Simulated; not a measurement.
# F6LiHoBi2, PBE +U: a self-consistent calculation at fixed positions

Program: an electronic-structure code (development build), plane waves with its own PAW datasets. The cell is a known structure type with other elements put in, at an estimated volume. It was generated, and needn't be a real material.

## Input

Lengths are in Å, energies in eV and positions fractional. Keys for the starting density, mixing and convergence are left out.

```yaml
crystal:
  lattice:
    - [0.0, 4.23694447, 4.23694447]
    - [4.23694447, 0.0, 4.23694447]
    - [4.23694447, 4.23694447, 0.0]
  atoms:
    - { symbol: F, position: [0.756, 0.244, 0.244] }
    - { symbol: F, position: [0.244, 0.756, 0.244] }
    - { symbol: F, position: [0.244, 0.756, 0.756] }
    - { symbol: F, position: [0.756, 0.244, 0.756] }
    - { symbol: F, position: [0.244, 0.244, 0.756] }
    - { symbol: F, position: [0.756, 0.756, 0.244] }
    - { symbol: Li, position: [0.5, 0.5, 0.5] }
    - { symbol: Ho, position: [0.0, 0.0, 0.0] }
    - { symbol: Bi, position: [0.25, 0.25, 0.25] }
    - { symbol: Bi, position: [0.75, 0.75, 0.75] }
kpoints:
  mp_grid: { grid: [4, 4, 4], shift: [0.0, 0.0, 0.0] }
magnetization:
  spin_polarized: true
scf:
  occupations: { method: fermi_dirac }
hamiltonian:
  pseudopotentials: { kind: paw }
  xc: pbe
  hubbard:
    projectors: all-electron-ortho-atomic
    sites: [{ species: Ho, l: f, u_eff: 2.67 }]
basis:
  ecutwfc: 420
```

## Result

- Free energy: -41172.2130 eV per cell, -4117.2213 eV per atom (its zero depends on the PAW datasets)
- Energy extrapolated to zero smearing: -41172.1365 eV per cell
- Valence electrons: 96
- k-points at the start of the run: 8
- Spin: collinear
- Total spin moment of the cell: about 4.0 μB

Electrons near each atom are the smooth valence density's integral over a sphere (radii in Å: F 0.96, Li 1.40, Ho 1.40, Bi 1.40). The spheres may overlap, only waves up to 11 Å⁻¹ are summed, and the values aren't ionic charges. The spin moments are the program's own, from other spheres that don't overlap.

| Atom | Electrons | Spin moment, μB |
|---|---|---|
| F 1 | 6.72 | 0.01 |
| F 2 | 6.72 | 0.01 |
| F 3 | 6.72 | 0.01 |
| F 4 | 6.72 | 0.01 |
| F 5 | 6.72 | 0.01 |
| F 6 | 6.72 | 0.01 |
| Li 7 | 2.82 | 0.00 |
| Ho 8 | 19.49 | 3.87 |
| Bi 9 | 12.55 | -0.01 |
| Bi 10 | 12.55 | -0.01 |

Eigenvalues of the Hubbard occupation matrices (spin up; spin down):

- Ho 8 4f: 1.00 1.00 1.00 1.00 1.00 1.00 1.00; 0.01 0.03 0.03 0.03 1.00 1.00 1.00

Long-wave Fourier components of the smooth valence density, as its integral over the cell times exp(-iG·r), in electrons:

| h k l | d, Å | Re | Im |
|---|---|---|---|
| 0 0 1 | 4.892 | 16.3 | 0.00 |
| 0 1 0 | 4.892 | 16.3 | 0.00 |
| 1 0 0 | 4.892 | 16.3 | 0.00 |
| 1 1 1 | 4.892 | 16.3 | 0.00 |
| 0 1 1 | 4.237 | 10.1 | 0.00 |
| 1 0 1 | 4.237 | 10.1 | 0.00 |
| 1 1 0 | 4.237 | 10.1 | 0.00 |
| 0 1 -1 | 2.996 | 20.0 | 0.00 |
| 1 0 -1 | 2.996 | 20.0 | 0.00 |
| 1 1 2 | 2.996 | 20.0 | 0.00 |
| 1 2 1 | 2.996 | 20.0 | 0.00 |
| 1 -1 0 | 2.996 | 20.0 | 0.00 |
| 2 1 1 | 2.996 | 20.0 | 0.00 |
| 1 1 -1 | 2.555 | 9.89 | 0.00 |

This state isn't known to be the ground state. An open f shell has many self-consistent states, and a run often ends in a higher one.
